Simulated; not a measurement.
# Zr2Ni2S6, a composed functional: a self-consistent calculation at fixed positions

Program: an electronic-structure code (development build), plane waves with its own PAW datasets. The cell is a known structure type with other elements put in, at an estimated volume. It was generated, and needn't be a real material.

## Input

Lengths are in Å, energies in eV and positions fractional. Keys for the starting density, mixing and convergence are left out.

```yaml
crystal:
  lattice:
    - [3.661311, 0.0, 0.0]
    - [1.830655, -5.594121, 0.0]
    - [0.0, 0.0, -8.382609]
  atoms:
    - { symbol: Zr, position: [0.7554, 0.4892, 0.75] }
    - { symbol: Zr, position: [0.2446, 0.5108, 0.25] }
    - { symbol: Ni, position: [0.0, 0.0, 0.0] }
    - { symbol: Ni, position: [0.0, 0.0, 0.5] }
    - { symbol: S, position: [0.35825, 0.2835, 0.94272] }
    - { symbol: S, position: [0.64175, 0.7165, 0.44272] }
    - { symbol: S, position: [0.64175, 0.7165, 0.05728] }
    - { symbol: S, position: [0.35825, 0.2835, 0.55728] }
    - { symbol: S, position: [0.08297, 0.83406, 0.75] }
    - { symbol: S, position: [0.91703, 0.16594, 0.25] }
kpoints:
  mp_grid: { grid: [5, 3, 2], shift: [0.5, 0.0, 0.0] }
magnetization:
  spin_polarized: false
scf:
  occupations: { method: fermi_dirac }
  lower_state_search: "off"
hamiltonian:
  pseudopotentials: { kind: paw }
  xc: { exchange: slater, correlation: pbe }
basis:
  ecutwfc: 420
```

## Result

- Free energy: -24679.6716 eV per cell, -2467.9672 eV per atom (its zero depends on the PAW datasets)
- Energy extrapolated to zero smearing: -24679.5287 eV per cell
- Valence electrons: 96
- k-points at the start of the run: 16
- Spin: not polarised

Electrons near each atom are the smooth valence density's integral over a sphere (radii in Å: Zr 1.40, Ni 1.38, S 1.32). The spheres may overlap, only waves up to 11 Å⁻¹ are summed, and the values aren't ionic charges.

| Atom | Electrons |
|---|---|
| Zr 1 | 9.90 |
| Zr 2 | 9.90 |
| Ni 3 | 17.71 |
| Ni 4 | 17.71 |
| S 5 | 5.27 |
| S 6 | 5.27 |
| S 7 | 5.27 |
| S 8 | 5.27 |
| S 9 | 5.34 |
| S 10 | 5.34 |

Long-wave Fourier components of the smooth valence density, as its integral over the cell times exp(-iG·r), in electrons:

| h k l | d, Å | Re | Im |
|---|---|---|---|
| 0 1 0 | 5.594 | 14.9 | 0.00 |
| 0 1 1 | 4.653 | -0.43 | 0.00 |
| 0 1 -1 | 4.653 | 0.43 | 0.00 |
| 0 0 2 | 4.191 | 18.7 | 0.00 |
| 1 1 0 | 3.480 | 26.7 | 0.00 |
| 1 0 0 | 3.480 | 26.7 | 0.00 |
| 0 1 2 | 3.354 | 36.5 | 0.00 |
| 0 1 -2 | 3.354 | 36.5 | 0.00 |
| 1 0 1 | 3.214 | -6.48 | 0.00 |
| 1 0 -1 | 3.214 | 6.48 | 0.00 |
| 1 1 1 | 3.214 | 6.49 | 0.00 |
| 1 1 -1 | 3.214 | -6.49 | 0.00 |
| 0 2 0 | 2.797 | 26.5 | 0.00 |
| 1 0 2 | 2.677 | 17.9 | 0.00 |

This state isn't known to be the ground state.
